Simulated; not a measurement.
# W4Hf2, a composed functional: a self-consistent calculation at fixed positions

Program: an electronic-structure code (development build), plane waves with its own PAW datasets. The cell is strained, with displaced atoms. It was generated, and needn't be a real material.

## Input

Lengths are in Å, energies in eV and positions fractional. Keys for the starting density, mixing and convergence are left out.

```yaml
crystal:
  lattice:
    - [0.078829, 3.947694, 3.765663]
    - [3.816735, 0.088294, 3.756198]
    - [3.943252, 4.064746, -0.038223]
  atoms:
    - { symbol: W, position: [0.622803, 0.610846, 0.628037] }
    - { symbol: W, position: [0.122314, 0.621791, 0.627977] }
    - { symbol: W, position: [0.628036, 0.620086, 0.13189] }
    - { symbol: W, position: [0.620705, 0.133476, 0.61499] }
    - { symbol: Hf, position: [0.997864, 0.007762, 0.997647] }
    - { symbol: Hf, position: [0.242776, 0.262098, 0.252125] }
kpoints:
  mp_grid: { grid: [3, 3, 2], shift: [0, 0, 0] }
magnetization:
  spin_polarized: false
scf:
  occupations: { method: fermi_dirac }
hamiltonian:
  pseudopotentials: { kind: paw }
  xc: { exchange: pbe, correlation: pbe, exx: { coeff: 0.075 } }
basis:
  ecutwfc: 420
```

## Result

The hybrid ran on the mesh above. Its free energy and density were then corrected to a 4×4×4 mesh, by adding the change that a PBE run showed between the two meshes.

- Free energy: -72979.2893 eV per cell, -12163.2149 eV per atom (its zero depends on the PAW datasets)
- Valence electrons: 108
- k-points at the start of the run: 10
- Spin: not polarised

Electrons near each atom are the smooth valence density's integral over a sphere (radii in Å: W 1.40, Hf 1.40). The spheres may overlap, only waves up to 11 Å⁻¹ are summed, and the values aren't ionic charges.

| Atom | Electrons |
|---|---|
| W 1 | 12.54 |
| W 2 | 12.59 |
| W 3 | 12.51 |
| W 4 | 12.61 |
| Hf 5 | 23.82 |
| Hf 6 | 23.83 |

Long-wave Fourier components of the smooth valence density, as its integral over the cell times exp(-iG·r), in electrons:

| h k l | d, Å | Re | Im |
|---|---|---|---|
| 0 0 1 | 4.561 | 5.88 | -6.87 |
| 1 1 1 | 4.501 | 7.17 | 6.65 |
| 1 0 0 | 4.386 | 7.63 | -6.43 |
| 0 1 0 | 4.370 | 3.70 | -9.10 |
| 1 0 1 | 3.958 | 1.43 | -0.06 |
| 0 1 1 | 3.836 | 0.76 | 1.12 |
| 1 1 0 | 3.780 | 0.96 | -0.05 |
| 1 1 2 | 2.830 | 33.4 | -0.32 |
| 0 1 -1 | 2.743 | 32.5 | -0.82 |
| 2 1 1 | 2.724 | 32.4 | -0.89 |
| 1 0 -1 | 2.709 | 32.2 | 0.51 |
| 1 -1 0 | 2.685 | 31.9 | 1.63 |
| 1 2 1 | 2.676 | 31.9 | -3.74 |
| 1 0 2 | 2.413 | 21.8 | 23.0 |

This state isn't known to be the ground state.
